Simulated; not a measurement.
# O4Pd2Rb2Y4, a composed functional: a self-consistent calculation at fixed positions

Program: an electronic-structure code (development build), plane waves with its own PAW datasets. The cell is a known structure type with other elements put in, at an estimated volume. It was generated, and needn't be a real material.

## Input

Lengths are in Å, energies in eV and positions fractional. Keys for the starting density, mixing and convergence are left out.

```yaml
crystal:
  lattice:
    - [10.22710813, 0.0, 0.0]
    - [0.0, 5.75895512, 0.0]
    - [0.0, 0.0, 4.20968411]
  atoms:
    - { symbol: O, position: [0.6563, 0.2745, 0.5] }
    - { symbol: O, position: [0.3437, 0.7255, 0.5] }
    - { symbol: O, position: [0.1563, 0.2255, 0.0] }
    - { symbol: O, position: [0.8437, 0.7745, 0.0] }
    - { symbol: Pd, position: [0.5, 0.5, 0.5] }
    - { symbol: Pd, position: [0.0, 0.0, 0.0] }
    - { symbol: Rb, position: [0.5, 0.0, 0.0] }
    - { symbol: Rb, position: [0.0, 0.5, 0.5] }
    - { symbol: "Y", position: [0.73, 0.4211, 0.0] }
    - { symbol: "Y", position: [0.27, 0.5789, 0.0] }
    - { symbol: "Y", position: [0.23, 0.0789, 0.5] }
    - { symbol: "Y", position: [0.77, 0.9211, 0.5] }
kpoints:
  mp_grid: { grid: [2, 3, 4], shift: [0.0, 0.0, 0.0] }
magnetization:
  spin_polarized: false
scf:
  occupations: { method: fermi_dirac }
  lower_state_search: "off"
hamiltonian:
  pseudopotentials: { kind: paw }
  xc: { exchange: r2scan, correlation: pbe }
basis:
  ecutwfc: 500
```

## Result

- Free energy: -38244.0508 eV per cell, -3187.0042 eV per atom (its zero depends on the PAW datasets)
- Energy extrapolated to zero smearing: -38243.9427 eV per cell
- Valence electrons: 122
- k-points at the start of the run: 12
- Spin: not polarised

Electrons near each atom are the smooth valence density's integral over a sphere (radii in Å: O 0.95, Pd 1.40, Rb 1.40, Y 1.40). The spheres may overlap, only waves up to 11 Å⁻¹ are summed, and the values aren't ionic charges.

| Atom | Electrons |
|---|---|
| O 1 | 5.70 |
| O 2 | 5.70 |
| O 3 | 5.70 |
| O 4 | 5.70 |
| Pd 5 | 17.34 |
| Pd 6 | 17.34 |
| Rb 7 | 7.55 |
| Rb 8 | 7.55 |
| Y 9 | 8.84 |
| Y 10 | 8.84 |
| Y 11 | 8.84 |
| Y 12 | 8.84 |

Long-wave Fourier components of the smooth valence density, as its integral over the cell times exp(-iG·r), in electrons:

| h k l | d, Å | Re | Im |
|---|---|---|---|
| 2 0 0 | 5.114 | 4.35 | 0.00 |
| 1 1 0 | 5.018 | 23.4 | 0.00 |
| 1 -1 0 | 5.018 | 23.4 | 0.00 |
| 1 0 1 | 3.893 | 24.7 | 0.00 |
| 1 0 -1 | 3.893 | 24.7 | 0.00 |
| 2 1 0 | 3.824 | -21.0 | 0.00 |
| 2 -1 0 | 3.824 | 21.0 | 0.00 |
| 0 1 1 | 3.398 | 16.8 | 0.00 |
| 0 1 -1 | 3.398 | 16.8 | 0.00 |
| 1 1 1 | 3.225 | -4.78 | 0.00 |
| 1 1 -1 | 3.225 | -4.78 | 0.00 |
| 1 -1 1 | 3.225 | 4.78 | 0.00 |
| 1 -1 -1 | 3.225 | 4.78 | 0.00 |
| 3 1 0 | 2.934 | 5.38 | 0.00 |

This state isn't known to be the ground state.
